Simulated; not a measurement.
# F6VHf, r2SCAN: a self-consistent calculation at fixed positions

Program: an electronic-structure code (development build), plane waves with its own PAW datasets. The cell matches entry 1532184 of the Crystallography Open Database, at 1.043 times its volume per atom.

## Input

Lengths are in Å, energies in eV and positions fractional. Keys for the starting density, mixing and convergence are left out.

```yaml
crystal:
  lattice:
    - [0.0, 4.07808245, 4.07808245]
    - [4.07808245, 0.0, 4.07808245]
    - [4.07808245, 4.07808245, 0.0]
  atoms:
    - { symbol: F, position: [0.24491, 0.24491, 0.75509] }
    - { symbol: F, position: [0.75509, 0.75509, 0.24491] }
    - { symbol: F, position: [0.75509, 0.24491, 0.24491] }
    - { symbol: F, position: [0.24491, 0.75509, 0.75509] }
    - { symbol: F, position: [0.24491, 0.75509, 0.24491] }
    - { symbol: F, position: [0.75509, 0.24491, 0.75509] }
    - { symbol: V, position: [0.5, 0.5, 0.5] }
    - { symbol: Hf, position: [0.0, 0.0, 0.0] }
kpoints:
  mp_grid: { grid: [4, 4, 4], shift: [0.0, 0.0, 0.0] }
magnetization:
  spin_polarized: true
scf:
  occupations: { method: methfessel_paxton, width: 0.1031 }
hamiltonian:
  pseudopotentials: { kind: paw }
  xc: r2scan
basis:
  ecutwfc: 500
```

## Result

- Free energy: -23520.7544 eV per cell, -2940.0943 eV per atom (its zero depends on the PAW datasets)
- Energy extrapolated to zero smearing: -23520.7544 eV per cell
- Valence electrons: 81
- k-points at the start of the run: 8
- Spin: collinear
- Total spin moment of the cell: about 3.0 μB

Electrons near each atom are the smooth valence density's integral over a sphere (radii in Å: F 0.96, V 1.40, Hf 1.40). The spheres may overlap, only waves up to 11 Å⁻¹ are summed, and the values aren't ionic charges. The spin moments are the program's own, from other spheres that don't overlap.

| Atom | Electrons | Spin moment, μB |
|---|---|---|
| F 1 | 6.79 | 0.01 |
| F 2 | 6.79 | 0.01 |
| F 3 | 6.79 | 0.01 |
| F 4 | 6.79 | 0.01 |
| F 5 | 6.79 | 0.01 |
| F 6 | 6.79 | 0.01 |
| V 7 | 12.14 | 2.27 |
| Hf 8 | 24.46 | 0.01 |

Long-wave Fourier components of the smooth valence density, as its integral over the cell times exp(-iG·r), in electrons:

| h k l | d, Å | Re | Im |
|---|---|---|---|
| 0 0 1 | 4.709 | 12.0 | 0.00 |
| 0 1 0 | 4.709 | 12.0 | 0.00 |
| 1 0 0 | 4.709 | 12.0 | 0.00 |
| 1 1 1 | 4.709 | 12.0 | 0.00 |
| 0 1 1 | 4.078 | 42.4 | 0.00 |
| 1 0 1 | 4.078 | 42.4 | 0.00 |
| 1 1 0 | 4.078 | 42.4 | 0.00 |
| 0 1 -1 | 2.884 | 14.2 | 0.00 |
| 1 0 -1 | 2.884 | 14.2 | 0.00 |
| 1 1 2 | 2.884 | 14.2 | 0.00 |
| 1 2 1 | 2.884 | 14.2 | 0.00 |
| 1 -1 0 | 2.884 | 14.2 | 0.00 |
| 2 1 1 | 2.884 | 14.2 | 0.00 |
| 0 1 2 | 2.459 | 7.48 | 0.00 |

This state isn't known to be the ground state.
